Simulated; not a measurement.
# Si3, PBE: a self-consistent calculation at fixed positions

Program: an electronic-structure code (development build), plane waves with its own PAW datasets. The cell is a crystal's, with a point defect. It was generated, and needn't be a real material.

## Input

Lengths are in Å, energies in eV and positions fractional. Keys for the starting density, mixing and convergence are left out.

```yaml
crystal:
  lattice:
    - [-0.018132, 2.651718, 2.74629]
    - [2.917077, -0.075164, 2.803322]
    - [2.839133, 2.630806, 0.002781]
  atoms:
    - { symbol: Si, position: [0.996988, 0.996086, 0.999254] }
    - { symbol: Si, position: [0.989677, 0.007665, 0.516353] }
    - { symbol: Si, position: [0.986225, 0.527558, 0.006749] }
kpoints:
  mp_grid: { grid: [6, 6, 6], shift: [0.0, 0.5, 0.5] }
magnetization:
  spin_polarized: false
scf:
  occupations: { method: fermi_dirac, width: 0.1148 }
  lower_state_search: "off"
hamiltonian:
  pseudopotentials: { kind: paw }
  xc: pbe
basis:
  ecutwfc: 420
```

## Result

- Free energy: -1897.4108 eV per cell, -632.4703 eV per atom (its zero depends on the PAW datasets)
- Energy extrapolated to zero smearing: -1897.3762 eV per cell
- Valence electrons: 12
- k-points at the start of the run: 108
- Spin: not polarised

Electrons near each atom are the smooth valence density's integral over a sphere (radii in Å: Si 1.40). The spheres may overlap, only waves up to 11 Å⁻¹ are summed, and the values aren't ionic charges.

| Atom | Electrons |
|---|---|
| Si 1 | 4.84 |
| Si 2 | 5.00 |
| Si 3 | 4.80 |

Long-wave Fourier components of the smooth valence density, as its integral over the cell times exp(-iG·r), in electrons:

| h k l | d, Å | Re | Im |
|---|---|---|---|
| 0 1 0 | 3.286 | 1.46 | 0.27 |
| 1 0 0 | 3.198 | 4.11 | 0.23 |
| 0 0 1 | 3.168 | 1.31 | 0.13 |
| 1 1 1 | 3.168 | -1.31 | 0.42 |
| 0 1 1 | 2.885 | -1.00 | 0.48 |
| 1 1 0 | 2.773 | 0.94 | 0.21 |
| 1 0 1 | 2.677 | 0.79 | 0.14 |
| 1 2 1 | 2.020 | -0.13 | 0.03 |
| 1 -1 0 | 1.997 | 0.21 | -0.06 |
| 1 0 -1 | 1.979 | 0.15 | -0.03 |
| 0 1 -1 | 1.945 | 0.26 | 0.01 |
| 1 1 2 | 1.930 | -0.28 | 0.05 |
| 2 1 1 | 1.908 | -0.13 | 0.06 |
| 0 2 1 | 1.752 | -0.19 | 0.04 |

This state isn't known to be the ground state.
